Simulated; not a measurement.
# IrF6Cs2, PBE: a self-consistent calculation at fixed positions

Program: an electronic-structure code (development build), plane waves with its own PAW datasets. The cell is a known structure type with other elements put in, then strained and with its atoms displaced. It was generated, and needn't be a real material.

## Input

Lengths are in Å, energies in eV and positions fractional. Keys for the starting density, mixing and convergence are left out.

```yaml
crystal:
  lattice:
    - [3.085254, 5.380655, -0.005337]
    - [-3.109751, 5.394798, -0.000887]
    - [-0.003503, -0.002829, 4.863795]
  atoms:
    - { symbol: Ir, position: [0.977516, 0.033555, 0.969596] }
    - { symbol: F, position: [0.351512, 0.829751, 0.215961] }
    - { symbol: F, position: [0.82569, 0.351008, 0.227906] }
    - { symbol: F, position: [0.817332, 0.880729, 0.190137] }
    - { symbol: F, position: [0.142011, 0.16318, 0.736191] }
    - { symbol: F, position: [0.14665, 0.665499, 0.774142] }
    - { symbol: F, position: [0.665508, 0.150271, 0.773988] }
    - { symbol: Cs, position: [0.322033, 0.308705, 0.280537] }
    - { symbol: Cs, position: [0.622777, 0.688662, 0.722879] }
kpoints:
  mp_grid: { grid: [4, 4, 4], shift: [0.0, 0.0, 0.5] }
magnetization:
  spin_polarized: false
scf:
  occupations: { method: fermi_dirac }
  lower_state_search: "off"
hamiltonian:
  pseudopotentials: { kind: paw }
  xc: pbe
basis:
  ecutwfc: 420
```

## Result

- Free energy: -28128.5341 eV per cell, -3125.3927 eV per atom (its zero depends on the PAW datasets)
- Energy extrapolated to zero smearing: -28128.4075 eV per cell
- Valence electrons: 77
- k-points at the start of the run: 32
- Spin: not polarised

Electrons near each atom are the smooth valence density's integral over a sphere (radii in Å: Ir 1.40, F 0.96, Cs 1.40). The spheres may overlap, only waves up to 11 Å⁻¹ are summed, and the values aren't ionic charges.

| Atom | Electrons |
|---|---|
| Ir 1 | 15.82 |
| F 2 | 6.62 |
| F 3 | 6.62 |
| F 4 | 6.66 |
| F 5 | 6.69 |
| F 6 | 6.61 |
| F 7 | 6.69 |
| Cs 8 | 6.72 |
| Cs 9 | 6.72 |

Long-wave Fourier components of the smooth valence density, as its integral over the cell times exp(-iG·r), in electrons:

| h k l | d, Å | Re | Im |
|---|---|---|---|
| 1 1 0 | 5.388 | 13.8 | -1.90 |
| 0 1 0 | 5.381 | 16.9 | -3.13 |
| 1 0 0 | 5.360 | 13.1 | 2.51 |
| 0 0 1 | 4.864 | 17.0 | 2.94 |
| 1 1 -1 | 3.612 | 16.5 | -1.05 |
| 0 1 1 | 3.610 | 14.5 | 2.35 |
| 1 1 1 | 3.608 | 9.13 | 4.25 |
| 0 1 -1 | 3.607 | 11.1 | -1.96 |
| 1 0 -1 | 3.605 | 8.99 | 0.13 |
| 1 0 1 | 3.599 | 15.0 | 7.70 |
| 1 2 0 | 3.114 | 5.49 | 0.92 |
| 2 1 0 | 3.101 | 5.16 | 3.50 |
| 1 -1 0 | 3.098 | 4.00 | 7.11 |
| 2 2 0 | 2.694 | -14.7 | -2.35 |

This state isn't known to be the ground state.
